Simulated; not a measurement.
# H8O4F4, a composed functional: a self-consistent calculation at fixed positions

Program: an electronic-structure code (development build), plane waves with its own PAW datasets. The cell is a known structure type with other elements put in, at an estimated volume, with no exact symmetry. It was generated, and needn't be a real material.

## Input

Lengths are in Å, energies in eV and positions fractional. Keys for the starting density, mixing and convergence are left out.

```yaml
crystal:
  lattice:
    - [9.34046896, -0.26173547, 0.09118216]
    - [-0.07964865, 2.74392075, -0.04930168]
    - [0.04204778, -0.07470886, 4.16422159]
  atoms:
    - { symbol: H, position: [0.138919, 0.746367, 0.536919] }
    - { symbol: H, position: [0.362817, 0.25057, 0.026186] }
    - { symbol: H, position: [0.638066, 0.741164, 0.964339] }
    - { symbol: H, position: [0.861171, 0.260099, 0.465656] }
    - { symbol: O, position: [0.450085, 0.758297, 0.78808] }
    - { symbol: O, position: [0.052793, 0.240287, 0.288714] }
    - { symbol: O, position: [0.947727, 0.739621, 0.714532] }
    - { symbol: O, position: [0.552366, 0.251515, 0.21755] }
    - { symbol: H, position: [0.939699, 0.744374, 0.898343] }
    - { symbol: H, position: [0.560841, 0.236334, 0.405095] }
    - { symbol: H, position: [0.433959, 0.749357, 0.596464] }
    - { symbol: H, position: [0.063386, 0.251257, 0.097474] }
    - { symbol: F, position: [0.204924, 0.25061, 0.779007] }
    - { symbol: F, position: [0.295712, 0.759781, 0.279586] }
    - { symbol: F, position: [0.702887, 0.247497, 0.733886] }
    - { symbol: F, position: [0.796438, 0.749498, 0.226232] }
kpoints:
  mp_grid: { grid: [2, 7, 4], shift: [0.0, 0.0, 0.0] }
magnetization:
  spin_polarized: false
scf:
  occupations: { method: cold, width: 0.1288 }
  lower_state_search: "off"
hamiltonian:
  pseudopotentials: { kind: paw }
  xc: { exchange: { rpbe: 0.22, b88: 0.78 }, correlation: pbe }
basis:
  ecutwfc: 420
```

## Result

- Free energy: -5614.7338 eV per cell, -350.9209 eV per atom (its zero depends on the PAW datasets)
- Energy extrapolated to zero smearing: -5614.7363 eV per cell
- Valence electrons: 60
- k-points at the start of the run: 30
- Spin: not polarised

Electrons near each atom are the smooth valence density's integral over a sphere (radii in Å: H 0.66, O 0.95, F 0.96). The spheres may overlap, only waves up to 11 Å⁻¹ are summed, and the values aren't ionic charges.

| Atom | Electrons |
|---|---|
| H 1 | 0.29 |
| H 2 | 0.29 |
| H 3 | 0.29 |
| H 4 | 0.29 |
| O 5 | 5.74 |
| O 6 | 5.74 |
| O 7 | 5.79 |
| O 8 | 5.76 |
| H 9 | 1.74 |
| H 10 | 1.65 |
| H 11 | 1.55 |
| H 12 | 1.60 |
| F 13 | 6.54 |
| F 14 | 6.53 |
| F 15 | 6.53 |
| F 16 | 6.53 |

Long-wave Fourier components of the smooth valence density, as its integral over the cell times exp(-iG·r), in electrons:

| h k l | d, Å | Re | Im |
|---|---|---|---|
| 1 0 0 | 9.328 | -0.09 | -0.01 |
| 2 0 0 | 4.664 | -2.85 | -0.14 |
| 0 0 1 | 4.162 | 0.14 | 0.10 |
| 1 0 1 | 3.827 | -2.84 | 0.21 |
| 1 0 -1 | 3.775 | -2.69 | 0.36 |
| 2 0 1 | 3.134 | 0.51 | -0.16 |
| 3 0 0 | 3.109 | -0.09 | 0.30 |
| 2 0 -1 | 3.077 | -1.04 | -0.29 |
| 0 1 0 | 2.739 | 0.49 | 0.00 |
| 1 -1 0 | 2.669 | -0.27 | -0.58 |
| 1 1 0 | 2.589 | -0.42 | -0.36 |
| 3 0 1 | 2.513 | -2.91 | 0.02 |
| 3 0 -1 | 2.469 | -2.53 | -0.39 |
| 2 -1 0 | 2.422 | 19.3 | -0.15 |

This state isn't known to be the ground state.
